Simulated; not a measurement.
# Co2V4, HSE06: a self-consistent calculation at fixed positions

Program: an electronic-structure code (development build), plane waves with its own PAW datasets. The cell is a known structure type with other elements put in, at an estimated volume. It was generated, and needn't be a real material.

## Input

Lengths are in Å, energies in eV and positions fractional. Keys for the starting density, mixing and convergence are left out.

```yaml
crystal:
  lattice:
    - [0.0, 3.44772575, 3.44772575]
    - [3.44772575, 0.0, 3.44772575]
    - [3.44772575, 3.44772575, 0.0]
  atoms:
    - { symbol: Co, position: [0.0, 0.0, 0.0], spin: 3.0 }
    - { symbol: Co, position: [0.25, 0.25, 0.25], spin: -3.0 }
    - { symbol: V, position: [0.625, 0.625, 0.625], spin: 2.0 }
    - { symbol: V, position: [0.125, 0.625, 0.625], spin: -2.0 }
    - { symbol: V, position: [0.625, 0.625, 0.125], spin: 2.0 }
    - { symbol: V, position: [0.625, 0.125, 0.625], spin: -2.0 }
kpoints:
  mp_grid: { grid: [5, 5, 5], shift: [0, 0, 0] }
magnetization:
  spin_polarized: true
scf:
  occupations: { method: fermi_dirac }
hamiltonian:
  pseudopotentials: { kind: paw }
  xc: hse06
basis:
  ecutwfc: 420
```

## Result

- Free energy: -21890.7094 eV per cell, -3648.4516 eV per atom (its zero depends on the PAW datasets)
- Energy extrapolated to zero smearing: -21890.6745 eV per cell
- Valence electrons: 86
- k-points at the start of the run: 27
- Spin: collinear
- Total spin moment of the cell: about 0.0 μB

Electrons near each atom are the smooth valence density's integral over a sphere (radii in Å: Co 1.39, V 1.40). The spheres may overlap, only waves up to 11 Å⁻¹ are summed, and the values aren't ionic charges. The spin moments are the program's own, from other spheres that don't overlap.

| Atom | Electrons | Spin moment, μB |
|---|---|---|
| Co 1 | 16.34 | 2.35 |
| Co 2 | 16.34 | -2.35 |
| V 3 | 12.63 | 1.42 |
| V 4 | 12.63 | -1.42 |
| V 5 | 12.63 | 1.42 |
| V 6 | 12.63 | -1.42 |

Long-wave Fourier components of the smooth valence density, as its integral over the cell times exp(-iG·r), in electrons:

| h k l | d, Å | Re | Im |
|---|---|---|---|
| 0 0 1 | 3.981 | 0.07 | -0.06 |
| 0 1 0 | 3.981 | 0.06 | -0.07 |
| 1 0 0 | 3.981 | 0.06 | -0.07 |
| 1 1 1 | 3.981 | 0.07 | 0.06 |
| 0 1 -1 | 2.438 | 22.3 | 0.04 |
| 1 0 -1 | 2.438 | 22.3 | 0.04 |
| 1 1 2 | 2.438 | 22.2 | 0.00 |
| 1 -1 0 | 2.438 | 22.2 | 0.00 |
| 1 2 1 | 2.438 | 22.3 | 0.04 |
| 2 1 1 | 2.438 | 22.3 | 0.04 |
| 0 1 2 | 2.079 | 18.1 | 18.1 |
| 0 2 1 | 2.079 | 18.1 | 18.1 |
| 1 0 2 | 2.079 | 18.1 | 18.1 |
| 1 1 -1 | 2.079 | 18.1 | -18.1 |

This state isn't known to be the ground state.
